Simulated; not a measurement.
# Bi4La2Au2, BLYP: a self-consistent calculation at fixed positions

Program: an electronic-structure code (development build), plane waves with its own PAW datasets. The cell is strained, with displaced atoms. It was generated, and needn't be a real material.

## Input

Lengths are in Å, energies in eV and positions fractional. Keys for the starting density, mixing and convergence are left out.

```yaml
crystal:
  lattice:
    - [4.637559, -0.018881, -0.021315]
    - [-0.018881, 4.593435, 0.056891]
    - [-0.04581, 0.122274, 9.612296]
  atoms:
    - { symbol: Bi, position: [0.259826, 0.249811, 0.831621] }
    - { symbol: Bi, position: [0.769027, 0.761842, 0.176867] }
    - { symbol: La, position: [0.752206, 0.756406, 0.763041] }
    - { symbol: La, position: [0.240936, 0.255992, 0.232471] }
    - { symbol: Bi, position: [0.743277, 0.249679, 0.481443] }
    - { symbol: Bi, position: [0.25242, 0.750365, 0.502678] }
    - { symbol: Au, position: [0.728378, 0.24993, 0.015029] }
    - { symbol: Au, position: [0.223259, 0.773386, 0.994331] }
kpoints:
  mp_grid: { grid: [4, 4, 2], shift: [0.5, 0.5, 0.0] }
magnetization:
  spin_polarized: false
scf:
  occupations: { method: fermi_dirac, width: 0.026 }
  lower_state_search: "off"
hamiltonian:
  pseudopotentials: { kind: paw }
  xc: blyp
basis:
  ecutwfc: 420
```

## Result

- Free energy: -88594.0275 eV per cell, -11074.2534 eV per atom (its zero depends on the PAW datasets)
- Energy extrapolated to zero smearing: -88594.0260 eV per cell
- Valence electrons: 120
- k-points at the start of the run: 16
- Spin: not polarised

Electrons near each atom are the smooth valence density's integral over a sphere (radii in Å: Bi 1.40, La 1.40, Au 1.40). The spheres may overlap, only waves up to 11 Å⁻¹ are summed, and the values aren't ionic charges.

| Atom | Electrons |
|---|---|
| Bi 1 | 13.08 |
| Bi 2 | 13.09 |
| La 3 | 8.28 |
| La 4 | 8.33 |
| Bi 5 | 12.96 |
| Bi 6 | 12.95 |
| Au 7 | 18.05 |
| Au 8 | 18.06 |

Long-wave Fourier components of the smooth valence density, as its integral over the cell times exp(-iG·r), in electrons:

| h k l | d, Å | Re | Im |
|---|---|---|---|
| 0 0 1 | 9.610 | 23.1 | -2.77 |
| 0 0 2 | 4.805 | 26.6 | 0.71 |
| 1 0 0 | 4.637 | 0.98 | -0.02 |
| 0 1 0 | 4.592 | 3.14 | -0.23 |
| 1 0 -1 | 4.192 | -8.01 | 1.04 |
| 0 1 1 | 4.184 | 5.28 | -0.99 |
| 1 0 1 | 4.162 | 10.7 | -2.23 |
| 0 1 -1 | 4.104 | -0.47 | -0.71 |
| 0 1 2 | 3.362 | 13.3 | -0.82 |
| 1 0 -2 | 3.352 | -14.4 | -0.22 |
| 1 0 2 | 3.321 | 12.8 | -2.07 |
| 0 1 -2 | 3.279 | -10.0 | -0.18 |
| 1 -1 0 | 3.276 | -15.4 | -6.25 |
| 1 1 0 | 3.250 | 16.2 | 4.55 |

This state isn't known to be the ground state.
